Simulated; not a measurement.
# Ga4O6, PBE: a self-consistent calculation at fixed positions

Program: an electronic-structure code (development build), plane waves with its own PAW datasets. The cell matches entry 1538347 of the Crystallography Open Database, at 0.983 times its volume per atom.

## Input

Lengths are in Å, energies in eV and positions fractional. Keys for the starting density, mixing and convergence are left out.

```yaml
crystal:
  lattice:
    - [2.476872, 4.290067, 0.0]
    - [-2.476872, 4.290067, 0.0]
    - [-2.476872, 1.430019, 4.451828]
  atoms:
    - { symbol: Ga, position: [0.3554, 0.2892, 0.0662] }
    - { symbol: Ga, position: [0.1446, 0.7108, 0.4338] }
    - { symbol: Ga, position: [0.6446, 0.7108, 0.9338] }
    - { symbol: Ga, position: [0.8554, 0.2892, 0.5662] }
    - { symbol: O, position: [0.5549, 0.1951, 0.75] }
    - { symbol: O, position: [0.25, 0.8049, 0.75] }
    - { symbol: O, position: [0.9451, 0.5, 0.75] }
    - { symbol: O, position: [0.4451, 0.8049, 0.25] }
    - { symbol: O, position: [0.75, 0.1951, 0.25] }
    - { symbol: O, position: [0.0549, 0.5, 0.25] }
kpoints:
  mp_grid: { grid: [5, 5, 4], shift: [0.0, 0.5, 0.0] }
magnetization:
  spin_polarized: false
scf:
  occupations: { method: fermi_dirac }
  lower_state_search: "off"
hamiltonian:
  pseudopotentials: { kind: paw }
  xc: pbe
basis:
  ecutwfc: 420
```

## Result

- Free energy: -18539.5601 eV per cell, -1853.9560 eV per atom (its zero depends on the PAW datasets)
- Energy extrapolated to zero smearing: -18539.5601 eV per cell
- Valence electrons: 88
- k-points at the start of the run: 33
- Spin: not polarised

Electrons near each atom are the smooth valence density's integral over a sphere (radii in Å: Ga 1.40, O 0.95). The spheres may overlap, only waves up to 11 Å⁻¹ are summed, and the values aren't ionic charges.

| Atom | Electrons |
|---|---|
| Ga 1 | 13.01 |
| Ga 2 | 13.01 |
| Ga 3 | 13.01 |
| Ga 4 | 13.01 |
| O 5 | 5.81 |
| O 6 | 5.81 |
| O 7 | 5.81 |
| O 8 | 5.81 |
| O 9 | 5.81 |
| O 10 | 5.81 |

Long-wave Fourier components of the smooth valence density, as its integral over the cell times exp(-iG·r), in electrons:

| h k l | d, Å | Re | Im |
|---|---|---|---|
| 1 1 1 | 3.609 | -12.7 | 0.00 |
| 0 1 0 | 3.609 | -12.7 | 0.00 |
| 1 0 -1 | 3.609 | -12.7 | 0.00 |
| 0 1 2 | 2.635 | -26.8 | 0.00 |
| 1 0 1 | 2.635 | -26.8 | 0.00 |
| 1 1 -1 | 2.635 | -26.8 | 0.00 |
| 1 2 1 | 2.477 | 21.1 | 0.00 |
| 1 -1 -1 | 2.477 | 21.1 | 0.00 |
| 2 1 0 | 2.477 | 21.1 | 0.00 |
| 0 0 2 | 2.226 | -0.52 | 0.00 |
| 1 2 2 | 2.164 | -17.0 | 0.00 |
| 2 1 1 | 2.164 | 17.0 | 0.00 |
| 1 2 0 | 2.164 | 17.0 | 0.00 |
| 1 -1 0 | 2.164 | -17.0 | 0.00 |

This state isn't known to be the ground state.
